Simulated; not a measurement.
# Cd12Lu4, PBE: a self-consistent calculation at fixed positions

Program: an electronic-structure code (development build), plane waves with its own PAW datasets. The cell is a slab in vacuum. It was generated, and needn't be a real material.

## Input

Lengths are in Å, energies in eV and positions fractional. Keys for the starting density, mixing and convergence are left out.

```yaml
crystal:
  lattice:
    - [6.374152, 0.0, 0.0]
    - [-2.412407, -7.541949, 0.0]
    - [0.0, 0.0, 17.390894]
  atoms:
    - { symbol: Cd, position: [0.014836, 0.001602, 0.176429] }
    - { symbol: Cd, position: [0.851354, 0.586656, 0.39164] }
    - { symbol: Cd, position: [0.774929, 0.4263, 0.145949] }
    - { symbol: Cd, position: [0.645071, 0.028008, 0.361547] }
    - { symbol: Cd, position: [0.288525, 0.066523, 0.026597] }
    - { symbol: Cd, position: [0.158377, 0.679272, 0.240721] }
    - { symbol: Cd, position: [0.630067, 0.73593, 0.090529] }
    - { symbol: Cd, position: [0.496106, 0.340759, 0.295849] }
    - { symbol: Lu, position: [0.510831, 0.023836, 0.189774] }
    - { symbol: Lu, position: [0.376441, 0.651316, 0.398379] }
    - { symbol: Lu, position: [0.278124, 0.381938, 0.143471] }
    - { symbol: Lu, position: [0.128772, 0.994516, 0.351727] }
    - { symbol: Cd, position: [0.129917, 0.685551, 0.071662] }
    - { symbol: Cd, position: [0.98395, 0.294285, 0.28083] }
    - { symbol: Cd, position: [0.789968, 0.105742, 0.044464] }
    - { symbol: Cd, position: [0.660669, 0.725569, 0.252091] }
kpoints:
  mp_grid: { grid: [3, 3, 1], shift: [0.5, 0.0, 0.0] }
magnetization:
  spin_polarized: false
scf:
  occupations: { method: fermi_dirac }
  lower_state_search: "off"
hamiltonian:
  pseudopotentials: { kind: paw }
  xc: pbe
basis:
  ecutwfc: 420
```

## Result

- Free energy: -157980.7379 eV per cell, -9873.7961 eV per atom (its zero depends on the PAW datasets)
- Energy extrapolated to zero smearing: -157980.5533 eV per cell
- Valence electrons: 340
- k-points at the start of the run: 5
- Spin: not polarised

Electrons near each atom are the smooth valence density's integral over a sphere (radii in Å: Cd 1.40, Lu 1.40). The spheres may overlap, only waves up to 11 Å⁻¹ are summed, and the values aren't ionic charges.

| Atom | Electrons |
|---|---|
| Cd 1 | 18.86 |
| Cd 2 | 18.71 |
| Cd 3 | 18.79 |
| Cd 4 | 18.80 |
| Cd 5 | 18.66 |
| Cd 6 | 18.84 |
| Cd 7 | 18.77 |
| Cd 8 | 18.81 |
| Lu 9 | 22.84 |
| Lu 10 | 22.71 |
| Lu 11 | 22.82 |
| Lu 12 | 22.72 |
| Cd 13 | 18.72 |
| Cd 14 | 18.82 |
| Cd 15 | 18.69 |
| Cd 16 | 18.85 |

Long-wave Fourier components of the smooth valence density, as its integral over the cell times exp(-iG·r), in electrons:

| h k l | d, Å | Re | Im |
|---|---|---|---|
| 0 0 1 | 17.391 | 47.0 | -243 |
| 0 0 2 | 8.695 | -55.8 | -22.7 |
| 0 1 0 | 7.542 | 16.6 | 16.6 |
| 0 1 1 | 6.919 | 28.1 | -18.9 |
| 0 1 -1 | 6.919 | 10.8 | -12.5 |
| 1 0 0 | 6.071 | -6.10 | -5.85 |
| 0 0 3 | 5.797 | 27.5 | -51.5 |
| 1 0 1 | 5.732 | 3.54 | 0.73 |
| 1 0 -1 | 5.732 | 5.22 | -8.51 |
| 0 1 2 | 5.697 | -1.72 | 12.8 |
| 0 1 -2 | 5.697 | 21.9 | 10.6 |
| 1 -1 0 | 5.643 | -5.40 | 5.22 |
| 1 -1 1 | 5.367 | 3.77 | -0.50 |
| 1 -1 -1 | 5.367 | -6.86 | -0.17 |

This state isn't known to be the ground state.
